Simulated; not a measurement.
# Na2Ge2Al2, HSE06: a self-consistent calculation at fixed positions

Program: an electronic-structure code (development build), plane waves with its own PAW datasets. The cell is strained, with displaced atoms. It was generated, and needn't be a real material.

## Input

Lengths are in Å, energies in eV and positions fractional. Keys for the starting density, mixing and convergence are left out.

```yaml
crystal:
  lattice:
    - [4.106046, -0.061402, 0.042051]
    - [-0.061402, 4.15294, -0.17365]
    - [0.075003, -0.309726, 7.589433]
  atoms:
    - { symbol: Na, position: [0.255537, 0.271569, 0.599519] }
    - { symbol: Na, position: [0.75241, 0.798225, 0.396682] }
    - { symbol: Ge, position: [0.278157, 0.25123, 0.22088] }
    - { symbol: Ge, position: [0.768075, 0.775491, 0.773151] }
    - { symbol: Al, position: [0.741834, 0.290392, 0.994975] }
    - { symbol: Al, position: [0.253517, 0.767335, 0.996791] }
kpoints:
  mp_grid: { grid: [3, 3, 2], shift: [0, 0, 0] }
magnetization:
  spin_polarized: false
scf:
  occupations: { method: methfessel_paxton, width: 0.1098 }
hamiltonian:
  pseudopotentials: { kind: paw }
  xc: hse06
basis:
  ecutwfc: 420
```

## Result

The hybrid ran on the mesh above. Its free energy and density were then corrected to a 5×4×3 mesh, by adding the change that a PBE run showed between the two meshes.

- Free energy: -12641.3166 eV per cell, -2106.8861 eV per atom (its zero depends on the PAW datasets)
- Valence electrons: 52
- k-points at the start of the run: 10
- Spin: not polarised

Electrons near each atom are the smooth valence density's integral over a sphere (radii in Å: Na 1.40, Ge 1.40, Al 1.40). The spheres may overlap, only waves up to 11 Å⁻¹ are summed, and the values aren't ionic charges.

| Atom | Electrons |
|---|---|
| Na 1 | 8.28 |
| Na 2 | 8.27 |
| Ge 3 | 13.03 |
| Ge 4 | 13.02 |
| Al 5 | 2.04 |
| Al 6 | 2.05 |

Long-wave Fourier components of the smooth valence density, as the integral over the cell of the density times exp(-iG·r), in electrons:

| h k l | d, Å | Re | Im |
|---|---|---|---|
| 0 0 1 | 7.569 | -4.50 | 0.03 |
| 0 1 0 | 4.141 | 2.69 | -0.39 |
| 1 0 0 | 4.104 | -0.94 | 0.11 |
| 0 0 2 | 3.784 | -14.6 | -0.59 |
| 0 1 -1 | 3.765 | 12.5 | -0.04 |
| 1 0 1 | 3.636 | -12.7 | 2.58 |
| 1 0 -1 | 3.580 | 12.3 | -3.13 |
| 0 1 1 | 3.514 | -13.4 | -0.18 |
| 1 -1 0 | 2.958 | 31.2 | 1.18 |
| 0 1 -2 | 2.915 | 17.1 | -3.65 |
| 1 1 0 | 2.874 | -30.3 | 7.33 |
| 1 -1 1 | 2.824 | -9.20 | -2.19 |
| 1 0 2 | 2.808 | -17.9 | 0.61 |
| 1 0 -2 | 2.757 | 18.6 | -1.80 |

This state isn't known to be the ground state.
